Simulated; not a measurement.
# Cr2Li2F4, r2SCAN: a self-consistent calculation at fixed positions

Program: an electronic-structure code (development build), plane waves with its own PAW datasets. The cell is a known structure type with other elements put in, at an estimated volume. It was generated, and needn't be a real material.

## Input

Lengths are in Å, energies in eV and positions fractional. Keys for the starting density, mixing and convergence are left out.

```yaml
crystal:
  lattice:
    - [5.81867043, -1.54822373, 2.56068119]
    - [0.76942791, -2.89172695, 0.0]
    - [-5.81867043, -1.54822373, 2.56068119]
  atoms:
    - { symbol: Cr, position: [0.0, 0.0, 0.0] }
    - { symbol: Cr, position: [0.5, 0.0, 0.5] }
    - { symbol: Li, position: [0.0, 0.0, 0.5] }
    - { symbol: Li, position: [0.5, 0.0, 0.0] }
    - { symbol: F, position: [0.028, 0.472, 0.236] }
    - { symbol: F, position: [0.528, 0.472, 0.736] }
    - { symbol: F, position: [0.472, 0.528, 0.264] }
    - { symbol: F, position: [0.972, 0.528, 0.764] }
kpoints:
  mp_grid: { grid: [4, 7, 4], shift: [0.5, 0.0, 0.0] }
magnetization:
  spin_polarized: true
scf:
  occupations: { method: fermi_dirac, width: 0.0541 }
hamiltonian:
  pseudopotentials: { kind: paw }
  xc: r2scan
basis:
  ecutwfc: 500
```

## Result

- Free energy: -10416.3315 eV per cell, -1302.0414 eV per atom (its zero depends on the PAW datasets)
- Energy extrapolated to zero smearing: -10416.3032 eV per cell
- Valence electrons: 62
- k-points at the start of the run: 56 (the crystal's symmetry wasn't imposed)
- Spin: collinear
- Total spin moment of the cell: about 0.0 μB

Electrons near each atom are the smooth valence density's integral over a sphere (radii in Å: Cr 1.40, Li 1.40, F 0.96). The spheres may overlap, only waves up to 11 Å⁻¹ are summed, and the values aren't ionic charges. The spin moments are the program's own, from other spheres that don't overlap.

| Atom | Electrons | Spin moment, μB |
|---|---|---|
| Cr 1 | 13.65 | -3.49 |
| Cr 2 | 13.65 | 3.49 |
| Li 3 | 2.56 | -0.02 |
| Li 4 | 2.56 | 0.02 |
| F 5 | 6.79 | -0.03 |
| F 6 | 6.79 | 0.03 |
| F 7 | 6.79 | 0.03 |
| F 8 | 6.79 | -0.03 |

Long-wave Fourier components of the smooth valence density, as its integral over the cell times exp(-iG·r), in electrons:

| h k l | d, Å | Re | Im |
|---|---|---|---|
| 1 0 -1 | 5.556 | 26.4 | 0.00 |
| 2 0 -2 | 2.778 | 3.45 | 0.00 |
| 1 1 -1 | 2.561 | 12.1 | 0.00 |
| 1 0 1 | 2.561 | 12.1 | 0.00 |
| 1 1 1 | 2.561 | 12.1 | 0.00 |
| 0 1 0 | 2.475 | 0.85 | 0.00 |
| 0 0 2 | 2.475 | 0.85 | 0.00 |
| 2 1 0 | 2.475 | 0.85 | 0.00 |
| 2 1 -2 | 2.201 | 34.8 | 0.00 |
| 2 0 0 | 2.201 | 34.8 | 0.00 |
| 0 1 2 | 2.201 | 34.8 | 0.00 |
| 1 -1 -1 | 2.046 | 4.10 | 0.00 |
| 1 0 -3 | 2.046 | 4.08 | 0.00 |
| 3 1 -1 | 2.046 | 4.10 | 0.00 |

This state isn't known to be the ground state.
